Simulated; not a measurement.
# Hg8S4O16Cd, a composed functional: a self-consistent calculation at fixed positions

Program: an electronic-structure code (development build), plane waves with its own PAW datasets. The cell is a crystal's, with a point defect. It was generated, and needn't be a real material.

## Input

Lengths are in Å, energies in eV and positions fractional. Keys for the starting density, mixing and convergence are left out.

```yaml
crystal:
  lattice:
    - [6.468803, 4.569631, 0.213471]
    - [-6.467586, 4.567906, -0.153154]
    - [-0.010776, 0.056865, 8.511905]
  atoms:
    - { symbol: Hg, position: [0.620475, 0.424932, 0.976247] }
    - { symbol: Hg, position: [0.12585, 0.934825, 0.98345] }
    - { symbol: Hg, position: [0.927933, 0.125292, 0.524729] }
    - { symbol: Hg, position: [0.431115, 0.619312, 0.518852] }
    - { symbol: Hg, position: [0.877967, 0.069157, 0.021151] }
    - { symbol: Hg, position: [0.377526, 0.567095, 0.020086] }
    - { symbol: Hg, position: [0.573493, 0.382588, 0.482789] }
    - { symbol: Hg, position: [0.068967, 0.87881, 0.484707] }
    - { symbol: S, position: [0.52957, 0.036806, 0.255028] }
    - { symbol: S, position: [0.032352, 0.528988, 0.248673] }
    - { symbol: S, position: [0.964064, 0.461142, 0.75347] }
    - { symbol: S, position: [0.466657, 0.963483, 0.747762] }
    - { symbol: O, position: [0.040982, 0.346576, 0.261315] }
    - { symbol: O, position: [0.54427, 0.848982, 0.260949] }
    - { symbol: O, position: [0.349409, 0.040561, 0.243266] }
    - { symbol: O, position: [0.850624, 0.541968, 0.24043] }
    - { symbol: O, position: [0.463355, 0.150958, 0.740838] }
    - { symbol: O, position: [0.961269, 0.657253, 0.740553] }
    - { symbol: O, position: [0.147527, 0.454909, 0.756754] }
    - { symbol: O, position: [0.644686, 0.956667, 0.75794] }
    - { symbol: O, position: [0.638909, 0.137679, 0.1061] }
    - { symbol: O, position: [0.140695, 0.632767, 0.110036] }
    - { symbol: O, position: [0.627216, 0.137075, 0.395826] }
    - { symbol: O, position: [0.134694, 0.632225, 0.389792] }
    - { symbol: O, position: [0.86112, 0.364786, 0.890002] }
    - { symbol: O, position: [0.359923, 0.863242, 0.892277] }
    - { symbol: O, position: [0.865013, 0.362454, 0.604689] }
    - { symbol: O, position: [0.362318, 0.862124, 0.602059] }
    - { symbol: Cd, position: [0.257061, 0.276415, 0.674779] }
kpoints:
  mp_grid: { grid: [3, 3, 2], shift: [0.0, 0.0, 0.0] }
magnetization:
  spin_polarized: false
scf:
  occupations: { method: fermi_dirac }
  lower_state_search: "off"
hamiltonian:
  pseudopotentials: { kind: paw }
  xc: { exchange: { rpw86: 0.73, pbe: 0.27 }, correlation: vwn5 }
basis:
  ecutwfc: 420
```

## Result

- Free energy: -133061.4108 eV per cell, -4588.3245 eV per atom (its zero depends on the PAW datasets)
- Energy extrapolated to zero smearing: -133061.3284 eV per cell
- Valence electrons: 300
- k-points at the start of the run: 10
- Spin: not polarised

Electrons near each atom are the smooth valence density's integral over a sphere (radii in Å: Hg 1.40, S 1.32, O 0.95, Cd 1.40). The spheres may overlap, only waves up to 11 Å⁻¹ are summed, and the values aren't ionic charges.

| Atom | Electrons |
|---|---|
| Hg 1 | 18.50 |
| Hg 2 | 18.50 |
| Hg 3 | 18.55 |
| Hg 4 | 18.54 |
| Hg 5 | 18.50 |
| Hg 6 | 18.50 |
| Hg 7 | 18.56 |
| Hg 8 | 18.49 |
| S 9 | 9.43 |
| S 10 | 9.68 |
| S 11 | 9.42 |
| S 12 | 9.57 |
| O 13 | 5.92 |
| O 14 | 5.83 |
| O 15 | 5.96 |
| O 16 | 5.91 |
| O 17 | 5.94 |
| O 18 | 5.78 |
| O 19 | 6.03 |
| O 20 | 5.98 |
| O 21 | 5.83 |
| O 22 | 5.92 |
| O 23 | 5.92 |
| O 24 | 5.89 |
| O 25 | 5.98 |
| O 26 | 5.88 |
| O 27 | 5.86 |
| O 28 | 5.84 |
| Cd 29 | 18.91 |

Long-wave Fourier components of the smooth valence density, as its integral over the cell times exp(-iG·r), in electrons:

| h k l | d, Å | Re | Im |
|---|---|---|---|
| 0 0 1 | 8.508 | -9.41 | 17.6 |
| 1 0 0 | 7.463 | -1.28 | -18.3 |
| 0 1 0 | 7.463 | -3.42 | -19.9 |
| 1 -1 0 | 6.468 | -11.3 | 2.11 |
| 1 0 1 | 5.686 | 14.9 | 6.28 |
| 0 1 -1 | 5.624 | -13.9 | 9.20 |
| 0 1 1 | 5.597 | 18.0 | 4.62 |
| 1 0 -1 | 5.539 | -14.0 | 7.68 |
| 1 -1 1 | 5.218 | -8.71 | 14.2 |
| 1 -1 -1 | 5.083 | -6.15 | -16.4 |
| 1 1 0 | 4.569 | 64.0 | 2.60 |
| 0 0 2 | 4.254 | 64.4 | -14.8 |
| 1 1 1 | 4.047 | 13.8 | -12.7 |
| 1 1 -1 | 4.003 | 0.92 | 11.6 |

This state isn't known to be the ground state.
